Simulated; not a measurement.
# P11Ag3, PBE: a self-consistent calculation at fixed positions

Program: an electronic-structure code (development build), plane waves with its own PAW datasets. The cell is a slab in vacuum. It was generated, and needn't be a real material.

## Input

Lengths are in Å, energies in eV and positions fractional. Keys for the starting density, mixing and convergence are left out.

```yaml
crystal:
  lattice:
    - [6.488561, 0.0, 0.0]
    - [-3.451134, 6.986379, 0.0]
    - [0.0, 0.0, 22.48769907]
  atoms:
    - { symbol: P, position: [0.576315, 0.73683, 0.41089395] }
    - { symbol: P, position: [0.711764, 0.975848, 0.54244104] }
    - { symbol: P, position: [0.490765, 0.696236, 0.59781307] }
    - { symbol: P, position: [0.370805, 0.452763, 0.47688036] }
    - { symbol: Ag, position: [0.061766, 0.257356, 0.41409528] }
    - { symbol: P, position: [0.197386, 0.4971, 0.54533077] }
    - { symbol: P, position: [0.266152, 0.796587, 0.37798443] }
    - { symbol: P, position: [0.422995, 0.064698, 0.54425946] }
    - { symbol: Ag, position: [0.984651, 0.249681, 0.60450491] }
    - { symbol: Ag, position: [0.125409, 0.799546, 0.49163783] }
    - { symbol: P, position: [0.727774, 0.584935, 0.59179553] }
    - { symbol: P, position: [0.65521, 0.402434, 0.525744] }
    - { symbol: P, position: [0.330931, 0.074632, 0.62201558] }
    - { symbol: P, position: [0.791486, 0.957782, 0.4680382] }
kpoints:
  mp_grid: { grid: [3, 3, 1], shift: [0.0, 0.5, 0.0] }
magnetization:
  spin_polarized: false
scf:
  occupations: { method: fermi_dirac }
  lower_state_search: "off"
hamiltonian:
  pseudopotentials: { kind: paw }
  xc: pbe
efield:
  axis: 3
  dipole_correction: true
  amplitude: 0.27
basis:
  ecutwfc: 420
```

## Result

- Free energy: -31075.0065 eV per cell, -2219.6433 eV per atom (its zero depends on the PAW datasets)
- Energy extrapolated to zero smearing: -31074.8826 eV per cell
- Valence electrons: 112
- k-points at the start of the run: 5
- Spin: not polarised

Electrons near each atom are the smooth valence density's integral over a sphere (radii in Å: P 1.39, Ag 1.40). The spheres may overlap, only waves up to 11 Å⁻¹ are summed, and the values aren't ionic charges.

| Atom | Electrons |
|---|---|
| P 1 | 4.51 |
| P 2 | 5.33 |
| P 3 | 4.79 |
| P 4 | 4.88 |
| Ag 5 | 18.00 |
| P 6 | 5.07 |
| P 7 | 4.07 |
| P 8 | 5.18 |
| Ag 9 | 18.08 |
| Ag 10 | 17.95 |
| P 11 | 4.95 |
| P 12 | 4.80 |
| P 13 | 4.66 |
| P 14 | 5.35 |

Long-wave Fourier components of the smooth valence density, as its integral over the cell times exp(-iG·r), in electrons:

| h k l | d, Å | Re | Im |
|---|---|---|---|
| 0 0 1 | 22.488 | -97.9 | 6.73 |
| 0 0 2 | 11.244 | 62.3 | -9.60 |
| 0 0 3 | 7.496 | -21.4 | 7.03 |
| 0 1 0 | 6.986 | 4.59 | -9.39 |
| 0 1 1 | 6.672 | 1.97 | 5.18 |
| 0 1 -1 | 6.672 | -10.1 | 6.14 |
| 1 -1 0 | 5.950 | -0.93 | 22.7 |
| 0 1 2 | 5.934 | -5.10 | 5.40 |
| 0 1 -2 | 5.934 | 11.1 | 3.12 |
| 1 0 0 | 5.817 | 27.4 | -16.2 |
| 1 -1 1 | 5.753 | 1.94 | -19.3 |
| 1 -1 -1 | 5.753 | 0.25 | -15.2 |
| 1 0 1 | 5.632 | -29.6 | 13.3 |
| 1 0 -1 | 5.632 | -18.1 | 15.4 |

This state isn't known to be the ground state.
